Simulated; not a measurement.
# V4In2O8, r2SCAN: a self-consistent calculation at fixed positions

Program: an electronic-structure code (development build), plane waves with its own PAW datasets. The cell is a known structure type with other elements put in, at an estimated volume. It was generated, and needn't be a real material.

## Input

Lengths are in Å, energies in eV and positions fractional. Keys for the starting density, mixing and convergence are left out.

```yaml
crystal:
  lattice:
    - [5.4598458, 0.0, 0.0]
    - [0.0, 9.62269343, 0.0]
    - [0.0, 0.0, 3.06506785]
  atoms:
    - { symbol: V, position: [0.0622, 0.3222, 0.5] }
    - { symbol: V, position: [0.9378, 0.6778, 0.5] }
    - { symbol: V, position: [0.5622, 0.1778, 0.5] }
    - { symbol: V, position: [0.4378, 0.8222, 0.5] }
    - { symbol: In, position: [0.0, 0.0, 0.0] }
    - { symbol: In, position: [0.5, 0.5, 0.0] }
    - { symbol: O, position: [0.2295, 0.0433, 0.5] }
    - { symbol: O, position: [0.7705, 0.9567, 0.5] }
    - { symbol: O, position: [0.7295, 0.4567, 0.5] }
    - { symbol: O, position: [0.2705, 0.5433, 0.5] }
    - { symbol: O, position: [0.3722, 0.3141, 0.0] }
    - { symbol: O, position: [0.6278, 0.6859, 0.0] }
    - { symbol: O, position: [0.8722, 0.1859, 0.0] }
    - { symbol: O, position: [0.1278, 0.8141, 0.0] }
kpoints:
  mp_grid: { grid: [4, 2, 6], shift: [0.5, 0.5, 0.0] }
magnetization:
  spin_polarized: false
scf:
  occupations: { method: fermi_dirac }
  lower_state_search: "off"
hamiltonian:
  pseudopotentials: { kind: paw }
  xc: r2scan
basis:
  ecutwfc: 500
```

## Result

- Free energy: -27437.5899 eV per cell, -1959.8278 eV per atom (its zero depends on the PAW datasets)
- Energy extrapolated to zero smearing: -27437.3575 eV per cell
- Valence electrons: 126
- k-points at the start of the run: 8
- Spin: not polarised

Electrons near each atom are the smooth valence density's integral over a sphere (radii in Å: V 1.40, In 1.40, O 0.95). The spheres may overlap, only waves up to 11 Å⁻¹ are summed, and the values aren't ionic charges.

| Atom | Electrons |
|---|---|
| V 1 | 11.76 |
| V 2 | 11.76 |
| V 3 | 11.76 |
| V 4 | 11.76 |
| In 5 | 12.65 |
| In 6 | 12.65 |
| O 7 | 5.76 |
| O 8 | 5.76 |
| O 9 | 5.76 |
| O 10 | 5.76 |
| O 11 | 5.74 |
| O 12 | 5.74 |
| O 13 | 5.74 |
| O 14 | 5.74 |

Long-wave Fourier components of the smooth valence density, as its integral over the cell times exp(-iG·r), in electrons:

| h k l | d, Å | Re | Im |
|---|---|---|---|
| 0 2 0 | 4.811 | -1.92 | 0.00 |
| 1 1 0 | 4.749 | 11.6 | 0.00 |
| 1 -1 0 | 4.749 | 11.6 | 0.00 |
| 1 2 0 | 3.610 | 11.0 | 0.00 |
| 1 -2 0 | 3.610 | -11.0 | 0.00 |
| 0 0 1 | 3.065 | -17.9 | 0.00 |
| 1 3 0 | 2.766 | 32.8 | 0.00 |
| 1 -3 0 | 2.766 | 32.8 | 0.00 |
| 2 0 0 | 2.730 | 18.8 | 0.00 |
| 2 1 0 | 2.626 | -5.00 | 0.00 |
| 2 -1 0 | 2.626 | 5.00 | 0.00 |
| 0 2 1 | 2.585 | 6.28 | 0.00 |
| 0 2 -1 | 2.585 | 6.28 | 0.00 |
| 1 1 1 | 2.575 | 27.4 | 0.00 |

This state isn't known to be the ground state.
